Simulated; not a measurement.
# Y3Ga3Mg2, r2SCAN: a self-consistent calculation at fixed positions

Program: an electronic-structure code (development build), plane waves with its own PAW datasets. The cell is a crystal's, with a point defect. It was generated, and needn't be a real material.

## Input

Lengths are in Å, energies in eV and positions fractional. Keys for the starting density, mixing and convergence are left out.

```yaml
crystal:
  lattice:
    - [3.505691, 6.14061, -0.028038]
    - [-3.540539, 6.160729, -0.02999]
    - [0.001187, -0.020374, 4.321274]
  atoms:
    - { symbol: "Y", position: [0.577394, 0.425759, 0.508209] }
    - { symbol: "Y", position: [0.424694, 0.009685, 0.510901] }
    - { symbol: "Y", position: [0.00477, 0.568322, 0.499782] }
    - { symbol: Ga, position: [0.334753, 0.337342, 0.993376] }
    - { symbol: Ga, position: [0.658328, 0.664309, 0.024183] }
    - { symbol: Ga, position: [0.000476, 0.003211, 0.498249] }
    - { symbol: Mg, position: [0.756727, 0.00108, 0.969853] }
    - { symbol: Mg, position: [0.007751, 0.2411, 0.998872] }
kpoints:
  mp_grid: { grid: [3, 3, 4], shift: [0.0, 0.0, 0.0] }
magnetization:
  spin_polarized: false
scf:
  occupations: { method: fermi_dirac }
  lower_state_search: "off"
hamiltonian:
  pseudopotentials: { kind: paw }
  xc: r2scan
basis:
  ecutwfc: 500
```

## Result

- Free energy: -26805.9667 eV per cell, -3350.7458 eV per atom (its zero depends on the PAW datasets)
- Energy extrapolated to zero smearing: -26805.8784 eV per cell
- Valence electrons: 92
- k-points at the start of the run: 19
- Spin: not polarised

Electrons near each atom are the smooth valence density's integral over a sphere (radii in Å: Y 1.40, Ga 1.40, Mg 1.40). The spheres may overlap, only waves up to 11 Å⁻¹ are summed, and the values aren't ionic charges.

| Atom | Electrons |
|---|---|
| Y 1 | 8.83 |
| Y 2 | 8.86 |
| Y 3 | 8.85 |
| Ga 4 | 12.22 |
| Ga 5 | 12.16 |
| Ga 6 | 12.07 |
| Mg 7 | 9.07 |
| Mg 8 | 9.08 |

Long-wave Fourier components of the smooth valence density, as its integral over the cell times exp(-iG·r), in electrons:

| h k l | d, Å | Re | Im |
|---|---|---|---|
| 1 1 0 | 6.150 | -5.68 | -0.26 |
| 0 1 0 | 6.129 | 1.90 | -10.0 |
| 1 0 0 | 6.099 | 1.82 | 8.02 |
| 0 0 1 | 4.321 | 5.11 | 1.17 |
| 1 2 0 | 3.553 | 15.3 | -2.61 |
| 1 1 -1 | 3.551 | -10.5 | -0.47 |
| 0 1 -1 | 3.540 | -9.20 | -8.90 |
| 2 1 0 | 3.535 | 15.0 | 4.18 |
| 1 0 -1 | 3.533 | -7.86 | 6.89 |
| 0 1 1 | 3.523 | -5.39 | -4.80 |
| 1 -1 0 | 3.523 | 23.4 | 5.29 |
| 1 1 1 | 3.520 | -16.4 | 0.26 |
| 1 0 1 | 3.519 | -7.41 | 6.78 |
| 2 2 0 | 3.075 | -3.54 | -0.74 |

This state isn't known to be the ground state.
